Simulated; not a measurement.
# Sn2Pd3Sc2, PBE with spin-orbit coupling: a self-consistent calculation at fixed positions

Program: an electronic-structure code (development build), plane waves with its own PAW datasets. The cell is a crystal's, with a point defect. It was generated, and needn't be a real material.

## Input

Lengths are in Å, energies in eV and positions fractional. Keys for the starting density, mixing and convergence are left out.

```yaml
crystal:
  lattice:
    - [-3.303877, 6.606602, 3.340783]
    - [3.265683, 0.014756, 3.273077]
    - [3.28824, 3.299383, -0.007801]
  atoms:
    - { symbol: Sn, position: [0.253479, 0.753914, 0.495896] }
    - { symbol: Sn, position: [0.74089, 0.258825, 0.505446] }
    - { symbol: Pd, position: [0.129748, 0.388078, 0.237827], spin: 1, spin_axis: [0.70591, 0.7083, -0.00167] }
    - { symbol: Pd, position: [0.624451, 0.870244, 0.242814], spin: 1, spin_axis: [0.70591, 0.7083, -0.00167] }
    - { symbol: Pd, position: [0.874198, 0.620025, 0.751486], spin: 1, spin_axis: [0.70591, 0.7083, -0.00167] }
    - { symbol: Sc, position: [0.998678, 0.009937, 0.996108] }
    - { symbol: Sc, position: [0.497828, 0.504271, 0.001089] }
kpoints:
  mp_grid: { grid: [3, 5, 5], shift: [0.0, 0.0, 0.5] }
magnetization:
  noncollinear: true
  spin_orbit: true
scf:
  occupations: { method: gaussian, width: 0.062 }
hamiltonian:
  pseudopotentials: { kind: paw_fr }
  xc: pbe
basis:
  ecutwfc: 420
```

## Result

- Free energy: -37254.9652 eV per cell, -5322.1379 eV per atom (its zero depends on the PAW datasets)
- Energy extrapolated to zero smearing: -37254.9594 eV per cell
- Valence electrons: 104
- k-points at the start of the run: 75
- Spin: spinor wavefunctions, with every site's spin moment under 0.01 μB

Electrons near each atom are the smooth valence density's integral over a sphere (radii in Å: Sn 1.40, Pd 1.40, Sc 1.40). The spheres may overlap, only waves up to 11 Å⁻¹ are summed, and the values aren't ionic charges.

| Atom | Electrons |
|---|---|
| Sn 1 | 12.28 |
| Sn 2 | 12.33 |
| Pd 3 | 17.33 |
| Pd 4 | 17.36 |
| Pd 5 | 17.32 |
| Sc 6 | 9.51 |
| Sc 7 | 9.45 |

Long-wave Fourier components of the smooth valence density, as its integral over the cell times exp(-iG·r), in electrons:

| h k l | d, Å | Re | Im |
|---|---|---|---|
| 1 0 0 | 7.654 | 10.4 | 11.4 |
| 1 0 1 | 3.973 | -9.63 | 10.1 |
| 0 1 1 | 3.956 | -7.93 | -9.29 |
| 0 1 0 | 3.949 | -11.5 | 10.4 |
| 2 0 0 | 3.827 | -5.32 | -14.0 |
| 0 0 1 | 3.809 | -2.71 | -13.4 |
| 1 1 1 | 3.797 | -4.72 | 13.7 |
| 1 -1 0 | 3.775 | -5.15 | 13.3 |
| 2 0 1 | 3.298 | -6.41 | 0.10 |
| 1 1 0 | 3.294 | -6.31 | -0.33 |
| 1 -1 -1 | 3.286 | -6.47 | 3.14 |
| 1 0 -1 | 3.034 | 10.1 | -8.96 |
| 2 1 1 | 3.030 | 10.4 | -9.33 |
| 2 -1 0 | 3.010 | 9.27 | -7.76 |

This state isn't known to be the ground state.
